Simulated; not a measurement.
# Co10Y2, PBE: a self-consistent calculation at fixed positions

Program: an electronic-structure code (development build), plane waves with its own PAW datasets. The cell is strained, with displaced atoms. It was generated, and needn't be a real material.

## Input

Lengths are in Å, energies in eV and positions fractional. Keys for the starting density, mixing and convergence are left out.

```yaml
crystal:
  lattice:
    - [4.864373, -0.020153, 0.036344]
    - [-2.420399, 4.222723, 3.892263]
    - [2.478879, -4.34295, 4.058023]
  atoms:
    - { symbol: Co, position: [0.312718, 0.853662, 0.111868] }
    - { symbol: Co, position: [0.356019, 0.35605, 0.630692] }
    - { symbol: Co, position: [0.700515, 0.65498, 0.356678] }
    - { symbol: Co, position: [0.704894, 0.132717, 0.823888] }
    - { symbol: "Y", position: [0.989691, 0.959783, 0.972258] }
    - { symbol: "Y", position: [0.988965, 0.462582, 0.485181] }
    - { symbol: Co, position: [0.427566, 0.261273, 0.302113] }
    - { symbol: Co, position: [0.58826, 0.743021, 0.708103] }
    - { symbol: Co, position: [0.553676, 0.485449, 0.973932] }
    - { symbol: Co, position: [0.429269, 0.935845, 0.484353] }
    - { symbol: Co, position: [0.029086, 0.484908, 0.988165] }
    - { symbol: Co, position: [0.014372, 0.982466, 0.469582] }
kpoints:
  mp_grid: { grid: [4, 3, 3], shift: [0.0, 0.5, 0.0] }
magnetization:
  spin_polarized: false
scf:
  occupations: { method: fermi_dirac }
  lower_state_search: "off"
hamiltonian:
  pseudopotentials: { kind: paw }
  xc: pbe
basis:
  ecutwfc: 420
```

## Result

- Free energy: -58955.6990 eV per cell, -4912.9749 eV per atom (its zero depends on the PAW datasets)
- Energy extrapolated to zero smearing: -58955.2350 eV per cell
- Valence electrons: 192
- k-points at the start of the run: 19
- Spin: not polarised

Electrons near each atom are the smooth valence density's integral over a sphere (radii in Å: Co 1.39, Y 1.40). The spheres may overlap, only waves up to 11 Å⁻¹ are summed, and the values aren't ionic charges.

| Atom | Electrons |
|---|---|
| Co 1 | 16.97 |
| Co 2 | 17.37 |
| Co 3 | 17.32 |
| Co 4 | 16.90 |
| Y 5 | 9.07 |
| Y 6 | 9.11 |
| Co 7 | 17.38 |
| Co 8 | 17.33 |
| Co 9 | 16.70 |
| Co 10 | 16.79 |
| Co 11 | 16.79 |
| Co 12 | 17.45 |

Long-wave Fourier components of the smooth valence density, as its integral over the cell times exp(-iG·r), in electrons:

| h k l | d, Å | Re | Im |
|---|---|---|---|
| 0 0 1 | 5.908 | -10.5 | 3.29 |
| 0 1 0 | 5.733 | -1.51 | 6.59 |
| 0 1 -1 | 4.271 | -27.0 | 1.17 |
| 1 -1 1 | 4.241 | -59.9 | 2.25 |
| 1 0 0 | 4.213 | -31.8 | -0.21 |
| 1 0 1 | 4.176 | -7.13 | 0.12 |
| 1 -1 0 | 4.122 | 15.6 | -7.63 |
| 0 1 1 | 3.974 | -11.5 | -3.62 |
| 1 -1 2 | 3.020 | -2.19 | -0.59 |
| 1 0 -1 | 2.979 | 23.1 | 8.37 |
| 0 0 2 | 2.954 | 28.2 | 14.5 |
| 1 -2 1 | 2.953 | 2.15 | -1.36 |
| 1 1 0 | 2.953 | -4.77 | -8.16 |
| 1 0 2 | 2.941 | -3.32 | -8.82 |

This state isn't known to be the ground state.
